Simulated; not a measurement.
# K2LiAlF5, r2SCAN: a self-consistent calculation at fixed positions

Program: an electronic-structure code (development build), plane waves with its own PAW datasets. The cell is a crystal's, with a point defect. It was generated, and needn't be a real material.

## Input

Lengths are in Å, energies in eV and positions fractional. Keys for the starting density, mixing and convergence are left out.

```yaml
crystal:
  lattice:
    - [0.018866, 3.950547, 3.897973]
    - [3.94347, 0.005121, 3.911717]
    - [3.923911, 3.944732, 0.024681]
  atoms:
    - { symbol: K, position: [0.273418, 0.264932, 0.232717] }
    - { symbol: K, position: [0.747019, 0.741802, 0.752829] }
    - { symbol: Li, position: [0.521617, 0.468081, 0.494395] }
    - { symbol: Al, position: [0.973572, 0.001253, 0.010535] }
    - { symbol: F, position: [0.762531, 0.292218, 0.175804] }
    - { symbol: F, position: [0.231362, 0.775317, 0.192869] }
    - { symbol: F, position: [0.26389, 0.728978, 0.766092] }
    - { symbol: F, position: [0.767865, 0.268615, 0.764591] }
    - { symbol: F, position: [0.243021, 0.250249, 0.784589] }
kpoints:
  mp_grid: { grid: [4, 4, 4], shift: [0.0, 0.0, 0.5] }
magnetization:
  spin_polarized: false
scf:
  occupations: { method: gaussian, width: 0.0876 }
  lower_state_search: "off"
hamiltonian:
  pseudopotentials: { kind: paw }
  xc: r2scan
basis:
  ecutwfc: 500
```

## Result

- Free energy: -7891.1215 eV per cell, -876.7913 eV per atom (its zero depends on the PAW datasets)
- Energy extrapolated to zero smearing: -7891.1152 eV per cell
- Valence electrons: 59
- k-points at the start of the run: 32
- Spin: not polarised

Electrons near each atom are the smooth valence density's integral over a sphere (radii in Å: K 1.40, Li 1.40, Al 1.40, F 0.96). The spheres may overlap, only waves up to 11 Å⁻¹ are summed, and the values aren't ionic charges.

| Atom | Electrons |
|---|---|
| K 1 | 7.90 |
| K 2 | 7.91 |
| Li 3 | 3.14 |
| Al 4 | 3.60 |
| F 5 | 6.81 |
| F 6 | 6.81 |
| F 7 | 6.75 |
| F 8 | 6.80 |
| F 9 | 6.77 |

Long-wave Fourier components of the smooth valence density, as its integral over the cell times exp(-iG·r), in electrons:

| h k l | d, Å | Re | Im |
|---|---|---|---|
| 1 1 1 | 4.546 | 4.30 | -6.35 |
| 0 1 0 | 4.538 | -4.17 | -6.60 |
| 1 0 0 | 4.516 | -0.42 | -5.79 |
| 0 0 1 | 4.508 | 7.61 | 7.12 |
| 1 0 1 | 3.945 | -2.93 | -1.36 |
| 0 1 1 | 3.924 | -3.46 | -2.74 |
| 1 1 0 | 3.892 | 8.61 | -2.28 |
| 1 -1 0 | 2.782 | -4.15 | -1.99 |
| 1 1 2 | 2.782 | -2.26 | -5.08 |
| 1 2 1 | 2.777 | 5.37 | -0.07 |
| 2 1 1 | 2.775 | 6.77 | -0.73 |
| 0 1 -1 | 2.767 | 5.22 | -0.91 |
| 1 0 -1 | 2.750 | 6.53 | -1.22 |
| 2 1 2 | 2.379 | -6.43 | -4.70 |

This state isn't known to be the ground state.
